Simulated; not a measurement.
# Zr2S2Ge2, PBE: a self-consistent calculation at fixed positions

Program: an electronic-structure code (development build), plane waves with its own PAW datasets. The cell is a slab in vacuum. It was generated, and needn't be a real material.

## Input

Lengths are in Å, energies in eV and positions fractional. Keys for the starting density, mixing and convergence are left out.

```yaml
crystal:
  lattice:
    - [3.718123, 0.0, 0.0]
    - [0.028527, 8.376527, 0.0]
    - [0.0, 0.0, 15.821125]
  atoms:
    - { symbol: Zr, position: [0.489107, 0.294973, 0.174777] }
    - { symbol: Zr, position: [0.016752, 0.718272, 0.061205] }
    - { symbol: S, position: [0.540489, 0.623408, 0.180772] }
    - { symbol: S, position: [0.001263, 0.346004, 0.031644] }
    - { symbol: Ge, position: [0.103911, 0.965165, 0.166356] }
    - { symbol: Ge, position: [0.553508, 0.992838, 0.050907] }
kpoints:
  mp_grid: { grid: [5, 2, 1], shift: [0.5, 0.0, 0.0] }
magnetization:
  spin_polarized: false
scf:
  occupations: { method: fermi_dirac }
  lower_state_search: "off"
hamiltonian:
  pseudopotentials: { kind: paw }
  xc: pbe
basis:
  ecutwfc: 420
```

## Result

- Free energy: -18761.4527 eV per cell, -3126.9088 eV per atom (its zero depends on the PAW datasets)
- Energy extrapolated to zero smearing: -18761.3783 eV per cell
- Valence electrons: 64
- k-points at the start of the run: 6
- Spin: not polarised

Electrons near each atom are the smooth valence density's integral over a sphere (radii in Å: Zr 1.40, S 1.32, Ge 1.40). The spheres may overlap, only waves up to 11 Å⁻¹ are summed, and the values aren't ionic charges.

| Atom | Electrons |
|---|---|
| Zr 1 | 9.67 |
| Zr 2 | 9.82 |
| S 3 | 5.20 |
| S 4 | 5.04 |
| Ge 5 | 12.82 |
| Ge 6 | 12.80 |

Long-wave Fourier components of the smooth valence density, as the integral over the cell of the density times exp(-iG·r), in electrons:

| h k l | d, Å | Re | Im |
|---|---|---|---|
| 0 0 1 | 15.821 | 44.2 | -37.4 |
| 0 1 0 | 8.377 | 14.1 | 3.00 |
| 0 0 2 | 7.911 | 6.94 | -41.4 |
| 0 1 1 | 7.403 | 11.3 | -3.78 |
| 0 1 -1 | 7.403 | 10.6 | 11.6 |
| 0 1 2 | 5.751 | 6.68 | -5.76 |
| 0 1 -2 | 5.751 | 0.97 | 15.6 |
| 0 0 3 | 5.274 | -11.3 | -18.6 |
| 0 1 3 | 4.463 | 4.35 | -4.51 |
| 0 1 -3 | 4.463 | -8.43 | 11.0 |
| 0 2 0 | 4.188 | 6.32 | 6.78 |
| 0 2 1 | 4.049 | 8.74 | 1.01 |
| 0 2 -1 | 4.049 | 0.78 | 8.20 |
| 0 0 4 | 3.955 | -2.95 | -0.56 |

This state isn't known to be the ground state.
